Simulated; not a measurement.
# Au6Rb2Se4, LDA: a self-consistent calculation at fixed positions

Program: an electronic-structure code (development build), plane waves with its own PAW datasets. The cell is a slab in vacuum. It was generated, and needn't be a real material.

## Input

Lengths are in Å, energies in eV and positions fractional. Keys for the starting density, mixing and convergence are left out.

```yaml
crystal:
  lattice:
    - [6.133257, 0.0, 0.0]
    - [3.073367, 5.245741, 0.0]
    - [0.0, 0.0, 23.61631076]
  atoms:
    - { symbol: Au, position: [0.494421, 0.00921, 0.3117006] }
    - { symbol: Au, position: [0.487319, 0.046611, 0.53552603] }
    - { symbol: Au, position: [0.485884, 0.516796, 0.31459846] }
    - { symbol: Au, position: [0.469795, 0.549568, 0.53477767] }
    - { symbol: Au, position: [0.000423, 0.499294, 0.31311718] }
    - { symbol: Au, position: [0.973027, 0.546442, 0.53554051] }
    - { symbol: Rb, position: [0.987373, 0.034139, 0.42325217] }
    - { symbol: Rb, position: [0.980279, 0.062217, 0.6471336] }
    - { symbol: Se, position: [0.324737, 0.350599, 0.38553947] }
    - { symbol: Se, position: [0.313688, 0.385981, 0.60706283] }
    - { symbol: Se, position: [0.647264, 0.705503, 0.46373044] }
    - { symbol: Se, position: [0.632359, 0.746035, 0.6882994] }
kpoints:
  mp_grid: { grid: [4, 4, 1], shift: [0.0, 0.5, 0.0] }
magnetization:
  spin_polarized: false
scf:
  occupations: { method: fermi_dirac }
hamiltonian:
  pseudopotentials: { kind: paw }
  xc: lda
basis:
  ecutwfc: 420
efield:
  axis: 3
  dipole_correction: true
```

## Result

- Free energy: -105062.3362 eV per cell, -8755.1947 eV per atom (its zero depends on the PAW datasets)
- Energy extrapolated to zero smearing: -105062.1387 eV per cell
- Valence electrons: 196
- k-points at the start of the run: 8
- Spin: not polarised

Electrons near each atom are the smooth valence density's integral over a sphere (radii in Å: Au 1.40, Rb 1.40, Se 1.40). The spheres may overlap, only waves up to 11 Å⁻¹ are summed, and the values aren't ionic charges.

| Atom | Electrons |
|---|---|
| Au 1 | 17.70 |
| Au 2 | 17.87 |
| Au 3 | 17.73 |
| Au 4 | 17.91 |
| Au 5 | 17.72 |
| Au 6 | 17.88 |
| Rb 7 | 7.44 |
| Rb 8 | 7.44 |
| Se 9 | 15.13 |
| Se 10 | 15.17 |
| Se 11 | 15.21 |
| Se 12 | 14.64 |

Long-wave Fourier components of the smooth valence density, as the integral over the cell of the density times exp(-iG·r), in electrons:

| h k l | d, Å | Re | Im |
|---|---|---|---|
| 0 0 1 | 23.616 | -136 | -26.2 |
| 0 0 2 | 11.808 | 21.9 | 10.6 |
| 0 0 3 | 7.872 | 30.7 | 32.9 |
| 0 0 4 | 5.904 | 4.60 | -54.9 |
| 1 1 0 | 5.298 | -47.9 | 5.57 |
| 1 0 0 | 5.292 | -48.3 | -5.95 |
| 0 1 0 | 5.246 | -41.5 | 8.76 |
| 1 1 1 | 5.169 | 38.1 | 0.72 |
| 1 1 -1 | 5.169 | 24.9 | -13.9 |
| 1 0 1 | 5.164 | 23.3 | 13.2 |
| 1 0 -1 | 5.164 | 41.5 | -1.38 |
| 0 1 1 | 5.121 | 19.4 | 7.40 |
| 0 1 -1 | 5.121 | 40.5 | -17.5 |
| 1 1 2 | 4.834 | -3.22 | 1.02 |

This state isn't known to be the ground state.
